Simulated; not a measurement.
# Ga12Ti4Re2Mn2O8, BLYP: a self-consistent calculation at fixed positions

Program: an electronic-structure code (development build), plane waves with its own PAW datasets. The cell is a stack of two films. It was generated, and needn't be a real material.

## Input

Lengths are in Å, energies in eV and positions fractional. Keys for the starting density, mixing and convergence are left out.

```yaml
crystal:
  lattice:
    - [5.452739, 0.01988, -0.003655]
    - [0.018458, 5.047321, 0.014432]
    - [-0.009596, 0.040817, 14.308123]
  atoms:
    - { symbol: Ga, position: [0.952787, 0.373077, 0.075231] }
    - { symbol: Ga, position: [0.457788, 0.102571, 0.236534] }
    - { symbol: Ga, position: [0.962482, 0.820185, 0.381772] }
    - { symbol: Ga, position: [0.461189, 0.548384, 0.545691] }
    - { symbol: Ga, position: [0.699479, 0.870407, 0.075062] }
    - { symbol: Ga, position: [0.211585, 0.594876, 0.235866] }
    - { symbol: Ga, position: [0.721195, 0.327436, 0.382613] }
    - { symbol: Ga, position: [0.223574, 0.048781, 0.543879] }
    - { symbol: Ga, position: [0.202441, 0.866502, 0.076229] }
    - { symbol: Ga, position: [0.708375, 0.602924, 0.24273] }
    - { symbol: Ga, position: [0.214089, 0.323913, 0.387716] }
    - { symbol: Ga, position: [0.699374, 0.046304, 0.548771] }
    - { symbol: Ti, position: [0.47238, 0.361706, 0.075141] }
    - { symbol: Ti, position: [0.958197, 0.060668, 0.228652] }
    - { symbol: Ti, position: [0.475313, 0.808838, 0.391836] }
    - { symbol: Ti, position: [0.962106, 0.562668, 0.548381] }
    - { symbol: Re, position: [0.760875, 0.73294, 0.683962] }
    - { symbol: Re, position: [0.40224, 0.237642, 0.678734] }
    - { symbol: Mn, position: [0.280086, 0.682378, 0.85025] }
    - { symbol: Mn, position: [0.908202, 0.20547, 0.846412] }
    - { symbol: O, position: [0.695795, 0.409719, 0.749564] }
    - { symbol: O, position: [0.705976, 0.006112, 0.947463] }
    - { symbol: O, position: [0.491515, 0.512053, 0.946618] }
    - { symbol: O, position: [0.474559, 0.91665, 0.743345] }
    - { symbol: O, position: [0.94737, 0.842032, 0.764256] }
    - { symbol: O, position: [0.963494, 0.568331, 0.936546] }
    - { symbol: O, position: [0.222546, 0.058465, 0.930353] }
    - { symbol: O, position: [0.208081, 0.364866, 0.765603] }
kpoints:
  mp_grid: { grid: [4, 4, 2], shift: [0.0, 0.5, 0.0] }
magnetization:
  spin_polarized: false
scf:
  occupations: { method: gaussian, width: 0.1189 }
  lower_state_search: "off"
hamiltonian:
  pseudopotentials: { kind: paw }
  xc: blyp
basis:
  ecutwfc: 420
```

## Result

- Free energy: -89678.7546 eV per cell, -3202.8127 eV per atom (its zero depends on the PAW datasets)
- Energy extrapolated to zero smearing: -89678.6630 eV per cell
- Valence electrons: 312
- k-points at the start of the run: 16
- Spin: not polarised

Electrons near each atom are the smooth valence density's integral over a sphere (radii in Å: Ga 1.40, Ti 1.40, Re 1.40, Mn 1.40, O 0.95). The spheres may overlap, only waves up to 11 Å⁻¹ are summed, and the values aren't ionic charges.

| Atom | Electrons |
|---|---|
| Ga 1 | 12.03 |
| Ga 2 | 12.23 |
| Ga 3 | 12.31 |
| Ga 4 | 12.44 |
| Ga 5 | 12.25 |
| Ga 6 | 12.26 |
| Ga 7 | 12.24 |
| Ga 8 | 12.42 |
| Ga 9 | 12.01 |
| Ga 10 | 12.31 |
| Ga 11 | 12.24 |
| Ga 12 | 12.38 |
| Ti 13 | 10.97 |
| Ti 14 | 11.06 |
| Ti 15 | 11.03 |
| Ti 16 | 11.09 |
| Re 17 | 14.93 |
| Re 18 | 14.46 |
| Mn 19 | 14.26 |
| Mn 20 | 14.22 |
| O 21 | 5.73 |
| O 22 | 5.49 |
| O 23 | 5.51 |
| O 24 | 5.76 |
| O 25 | 5.92 |
| O 26 | 5.44 |
| O 27 | 5.43 |
| O 28 | 5.79 |

Long-wave Fourier components of the smooth valence density, as its integral over the cell times exp(-iG·r), in electrons:

| h k l | d, Å | Re | Im |
|---|---|---|---|
| 0 0 1 | 14.308 | -8.81 | -8.09 |
| 0 0 2 | 7.154 | -5.46 | -2.33 |
| 1 0 0 | 5.453 | -4.04 | 2.55 |
| 1 0 -1 | 5.098 | 11.4 | -0.62 |
| 1 0 1 | 5.093 | 12.2 | -6.02 |
| 0 1 0 | 5.047 | -1.80 | 3.69 |
| 0 0 3 | 4.769 | -3.84 | -4.04 |
| 0 1 1 | 4.768 | 2.87 | 0.71 |
| 0 1 -1 | 4.751 | -2.37 | 1.70 |
| 1 0 -2 | 4.340 | -7.73 | -19.3 |
| 1 0 2 | 4.334 | 8.98 | 15.3 |
| 0 1 2 | 4.135 | 5.05 | -7.73 |
| 0 1 -2 | 4.113 | 1.80 | 5.48 |
| 1 1 0 | 3.717 | -3.01 | 6.99 |

This state isn't known to be the ground state.
